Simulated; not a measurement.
# KF6RhRb2, HSE06: a self-consistent calculation at fixed positions

Program: an electronic-structure code (development build), plane waves with its own PAW datasets. The cell matches entry 1539954 of the Crystallography Open Database, at 0.970 times its volume per atom.

## Input

Lengths are in Å, energies in eV and positions fractional. Keys for the starting density, mixing and convergence are left out.

```yaml
crystal:
  lattice:
    - [0.0, 4.393501, 4.393501]
    - [4.393501, 0.0, 4.393501]
    - [4.393501, 4.393501, 0.0]
  atoms:
    - { symbol: K, position: [0.5, 0.5, 0.5] }
    - { symbol: F, position: [0.776, 0.224, 0.224] }
    - { symbol: F, position: [0.224, 0.776, 0.224] }
    - { symbol: F, position: [0.224, 0.776, 0.776] }
    - { symbol: F, position: [0.776, 0.224, 0.776] }
    - { symbol: F, position: [0.224, 0.224, 0.776] }
    - { symbol: F, position: [0.776, 0.776, 0.224] }
    - { symbol: Rh, position: [0.0, 0.0, 0.0] }
    - { symbol: Rb, position: [0.25, 0.25, 0.25] }
    - { symbol: Rb, position: [0.75, 0.75, 0.75] }
kpoints:
  mp_grid: { grid: [2, 2, 2], shift: [0, 0, 0] }
magnetization:
  spin_polarized: false
scf:
  occupations: { method: cold, width: 0.1773 }
hamiltonian:
  pseudopotentials: { kind: paw }
  xc: hse06
basis:
  ecutwfc: 420
```

## Result

The hybrid ran on the mesh above. Its free energy and density were then corrected to a 4×4×4 mesh, by adding the change that a PBE run showed between the two meshes.

- Free energy: -19339.8589 eV per cell, -1933.9859 eV per atom (its zero depends on the PAW datasets)
- Valence electrons: 86
- k-points at the start of the run: 3
- Spin: not polarised

Electrons near each atom are the smooth valence density's integral over a sphere (radii in Å: K 1.40, F 0.96, Rh 1.40, Rb 1.40). The spheres may overlap, only waves up to 11 Å⁻¹ are summed, and the values aren't ionic charges.

| Atom | Electrons |
|---|---|
| K 1 | 7.99 |
| F 2 | 6.76 |
| F 3 | 6.76 |
| F 4 | 6.76 |
| F 5 | 6.76 |
| F 6 | 6.76 |
| F 7 | 6.76 |
| Rh 8 | 16.72 |
| Rb 9 | 7.45 |
| Rb 10 | 7.45 |

Long-wave Fourier components of the smooth valence density, as its integral over the cell times exp(-iG·r), in electrons:

| h k l | d, Å | Re | Im |
|---|---|---|---|
| 0 1 0 | 5.073 | 13.3 | 0.00 |
| 1 0 0 | 5.073 | 13.3 | 0.00 |
| 1 1 1 | 5.073 | 13.3 | 0.00 |
| 0 0 1 | 5.073 | 13.3 | 0.00 |
| 0 1 1 | 4.394 | 21.2 | 0.00 |
| 1 0 1 | 4.394 | 21.2 | 0.00 |
| 1 1 0 | 4.394 | 21.2 | 0.00 |
| 1 1 2 | 3.107 | 14.6 | 0.00 |
| 1 2 1 | 3.107 | 14.6 | 0.00 |
| 1 -1 0 | 3.107 | 14.6 | 0.00 |
| 2 1 1 | 3.107 | 14.6 | 0.00 |
| 0 1 -1 | 3.107 | 14.6 | 0.00 |
| 1 0 -1 | 3.107 | 14.6 | 0.00 |
| 0 1 2 | 2.649 | 3.43 | 0.00 |

This state isn't known to be the ground state.
